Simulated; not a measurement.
# RhPtP6, r2SCAN with spin-orbit coupling: a self-consistent calculation at fixed positions

Program: an electronic-structure code (development build), plane waves with its own PAW datasets. The cell is a known structure type with other elements put in, then strained and with its atoms displaced. It was generated, and needn't be a real material.

## Input

Lengths are in Å, energies in eV and positions fractional. Keys for the starting density, mixing and convergence are left out.

```yaml
crystal:
  lattice:
    - [5.453319, 0.003746, 0.022386]
    - [-2.723415, 4.752816, -0.03508]
    - [0.019041, -3.195916, 5.168166]
  atoms:
    - { symbol: Rh, position: [0.009971, 0.978266, 0.995331] }
    - { symbol: Pt, position: [0.494425, 0.028038, 0.49259] }
    - { symbol: P, position: [0.292042, 0.165352, 0.753255] }
    - { symbol: P, position: [0.606601, 0.877065, 0.777399] }
    - { symbol: P, position: [0.899643, 0.484144, 0.721591] }
    - { symbol: P, position: [0.766839, 0.862259, 0.277724] }
    - { symbol: P, position: [0.426429, 0.148883, 0.253373] }
    - { symbol: P, position: [0.112248, 0.548209, 0.253756] }
kpoints:
  mp_grid: { grid: [4, 5, 4], shift: [0.0, 0.5, 0.0] }
magnetization:
  noncollinear: true
  spin_orbit: true
scf:
  occupations: { method: fermi_dirac }
hamiltonian:
  pseudopotentials: { kind: paw_fr }
  xc: r2scan
basis:
  ecutwfc: 500
```

## Result

- Free energy: -23465.6128 eV per cell, -2933.2016 eV per atom (its zero depends on the PAW datasets)
- Energy extrapolated to zero smearing: -23465.5356 eV per cell
- Valence electrons: 65
- k-points at the start of the run: 42
- Spin: spinor wavefunctions, with every site's spin moment under 0.01 μB

Electrons near each atom are the smooth valence density's integral over a sphere (radii in Å: Rh 1.40, Pt 1.40, P 1.39). The spheres may overlap, only waves up to 11 Å⁻¹ are summed, and the values aren't ionic charges.

| Atom | Electrons |
|---|---|
| Rh 1 | 17.07 |
| Pt 2 | 18.74 |
| P 3 | 5.18 |
| P 4 | 4.47 |
| P 5 | 5.07 |
| P 6 | 4.65 |
| P 7 | 5.44 |
| P 8 | 4.75 |

Long-wave Fourier components of the smooth valence density, as its integral over the cell times exp(-iG·r), in electrons:

| h k l | d, Å | Re | Im |
|---|---|---|---|
| 0 0 1 | 5.152 | -1.21 | -0.34 |
| 0 1 -1 | 4.557 | -1.10 | 4.74 |
| 1 0 0 | 4.529 | -1.24 | -0.92 |
| 1 -1 0 | 4.505 | -2.09 | -6.48 |
| 1 -1 1 | 4.055 | 26.3 | 1.67 |
| 1 0 -1 | 4.033 | 26.2 | -1.20 |
| 0 1 0 | 4.031 | 27.3 | -0.57 |
| 0 1 -2 | 3.014 | 21.2 | -3.30 |
| 1 0 1 | 2.996 | 20.4 | -0.04 |
| 1 -1 -1 | 2.974 | 20.7 | -0.42 |
| 1 1 -1 | 2.742 | 15.6 | -0.72 |
| 1 -2 1 | 2.739 | 14.6 | 1.18 |
| 2 -1 0 | 2.727 | 15.1 | 0.56 |
| 1 -1 2 | 2.602 | 0.22 | -3.10 |

This state isn't known to be the ground state.
